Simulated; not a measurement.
# RuK2Cl6, PBEsol with spin-orbit coupling: a self-consistent calculation at fixed positions

Program: an electronic-structure code (development build), plane waves with its own PAW datasets. The cell is a known structure type with other elements put in, at an estimated volume. It was generated, and needn't be a real material.

## Input

Lengths are in Å, energies in eV and positions fractional. Keys for the starting density, mixing and convergence are left out.

```yaml
crystal:
  lattice:
    - [0.0, 5.024712, 5.024712]
    - [5.024712, 0.0, 5.024712]
    - [5.024712, 5.024712, 0.0]
  atoms:
    - { symbol: Ru, position: [0.0, 0.0, 0.0] }
    - { symbol: K, position: [0.25, 0.25, 0.25] }
    - { symbol: K, position: [0.75, 0.75, 0.75] }
    - { symbol: Cl, position: [0.76, 0.24, 0.24] }
    - { symbol: Cl, position: [0.24, 0.76, 0.24] }
    - { symbol: Cl, position: [0.24, 0.76, 0.76] }
    - { symbol: Cl, position: [0.76, 0.24, 0.76] }
    - { symbol: Cl, position: [0.24, 0.24, 0.76] }
    - { symbol: Cl, position: [0.76, 0.76, 0.24] }
kpoints:
  mp_grid: { grid: [3, 3, 3], shift: [0.0, 0.0, 0.0] }
magnetization:
  noncollinear: true
  spin_orbit: true
scf:
  occupations: { method: methfessel_paxton, width: 0.2545 }
hamiltonian:
  pseudopotentials: { kind: paw_fr }
  xc: pbesol
basis:
  ecutwfc: 420
```

## Result

- Free energy: -15225.2932 eV per cell, -1691.6992 eV per atom (its zero depends on the PAW datasets)
- Energy extrapolated to zero smearing: -15225.2753 eV per cell
- Valence electrons: 76
- k-points at the start of the run: 4
- Spin: spinor wavefunctions, with every site's spin moment under 0.01 μB

Electrons near each atom are the smooth valence density's integral over a sphere (radii in Å: Ru 1.40, K 1.40, Cl 1.28). The spheres may overlap, only waves up to 11 Å⁻¹ are summed, and the values aren't ionic charges.

| Atom | Electrons |
|---|---|
| Ru 1 | 14.91 |
| K 2 | 7.77 |
| K 3 | 7.77 |
| Cl 4 | 6.15 |
| Cl 5 | 6.15 |
| Cl 6 | 6.15 |
| Cl 7 | 6.15 |
| Cl 8 | 6.15 |
| Cl 9 | 6.15 |

Long-wave Fourier components of the smooth valence density, as its integral over the cell times exp(-iG·r), in electrons:

| h k l | d, Å | Re | Im |
|---|---|---|---|
| 0 0 1 | 5.802 | 15.8 | 0.00 |
| 0 1 0 | 5.802 | 15.8 | 0.00 |
| 1 0 0 | 5.802 | 15.8 | 0.00 |
| 1 1 1 | 5.802 | 15.8 | 0.00 |
| 0 1 1 | 5.025 | 10.1 | 0.00 |
| 1 0 1 | 5.025 | 10.1 | 0.00 |
| 1 1 0 | 5.025 | 10.1 | 0.00 |
| 0 1 -1 | 3.553 | 13.8 | 0.00 |
| 1 0 -1 | 3.553 | 13.8 | 0.00 |
| 1 1 2 | 3.553 | 13.8 | 0.00 |
| 1 2 1 | 3.553 | 13.8 | 0.00 |
| 1 -1 0 | 3.553 | 13.8 | 0.00 |
| 2 1 1 | 3.553 | 13.8 | 0.00 |
| 0 1 2 | 3.030 | 9.12 | 0.00 |

A later search on this cell and these settings reached a state 28 meV per atom lower, so the state above isn't the ground state.
